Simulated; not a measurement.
# Mg4Pt2Re2, r2SCANh: a self-consistent calculation at fixed positions

Program: an electronic-structure code (development build), plane waves with its own PAW datasets. The cell is a known structure type with other elements put in, at an estimated volume. It was generated, and needn't be a real material.

## Input

Lengths are in Å, energies in eV and positions fractional. Keys for the starting density, mixing and convergence are left out.

```yaml
crystal:
  lattice:
    - [2.087401, 3.615482, 0.0]
    - [-2.087401, 3.615482, 0.0]
    - [0.0, 0.0, 8.382969]
  atoms:
    - { symbol: Mg, position: [0.33333, 0.33334, 0.5782] }
    - { symbol: Mg, position: [0.66666, 0.66667, 0.0782] }
    - { symbol: Mg, position: [0.33333, 0.33334, 0.9218] }
    - { symbol: Mg, position: [0.66667, 0.66667, 0.4218] }
    - { symbol: Pt, position: [0.33333, 0.33334, 0.25] }
    - { symbol: Pt, position: [0.66666, 0.66667, 0.75] }
    - { symbol: Re, position: [0.0, 0.0, 0.25] }
    - { symbol: Re, position: [0.0, 0.0, 0.75] }
kpoints:
  mp_grid: { grid: [3, 3, 1], shift: [0, 0, 0] }
magnetization:
  spin_polarized: false
scf:
  occupations: { method: fermi_dirac, width: 0.0848 }
hamiltonian:
  pseudopotentials: { kind: paw }
  xc: r2scanh
basis:
  ecutwfc: 500
```

## Result

The hybrid ran on the mesh above. Its free energy and density were then corrected to a 5×5×2 mesh, by adding the change that an r2SCAN run showed between the two meshes.

- Free energy: -54531.9777 eV per cell, -6816.4972 eV per atom (its zero depends on the PAW datasets)
- Valence electrons: 106
- k-points at the start of the run: 3
- Spin: not polarised

Electrons near each atom are the smooth valence density's integral over a sphere (radii in Å: Mg 1.40, Pt 1.40, Re 1.40). The spheres may overlap, only waves up to 11 Å⁻¹ are summed, and the values aren't ionic charges.

| Atom | Electrons |
|---|---|
| Mg 1 | 9.30 |
| Mg 2 | 9.30 |
| Mg 3 | 9.30 |
| Mg 4 | 9.30 |
| Pt 5 | 17.63 |
| Pt 6 | 17.63 |
| Re 7 | 14.00 |
| Re 8 | 14.00 |

Long-wave Fourier components of the smooth valence density, as its integral over the cell times exp(-iG·r), in electrons:

| h k l | d, Å | Re | Im |
|---|---|---|---|
| 0 0 2 | 4.191 | -31.4 | 0.00 |
| 0 1 0 | 3.615 | -8.24 | 0.00 |
| 1 0 0 | 3.615 | -8.24 | 0.00 |
| 1 1 0 | 3.615 | -8.24 | 0.00 |
| 0 1 1 | 3.320 | -8.28 | 0.00 |
| 0 1 -1 | 3.320 | 8.28 | 0.00 |
| 1 0 1 | 3.320 | -8.28 | 0.00 |
| 1 0 -1 | 3.320 | 8.28 | 0.00 |
| 1 1 1 | 3.320 | 8.28 | 0.00 |
| 1 1 -1 | 3.320 | -8.28 | 0.00 |
| 0 1 2 | 2.738 | -12.3 | 0.00 |
| 0 1 -2 | 2.738 | -12.3 | 0.00 |
| 1 0 2 | 2.738 | -12.3 | 0.00 |
| 1 0 -2 | 2.738 | -12.3 | 0.00 |

This state isn't known to be the ground state.
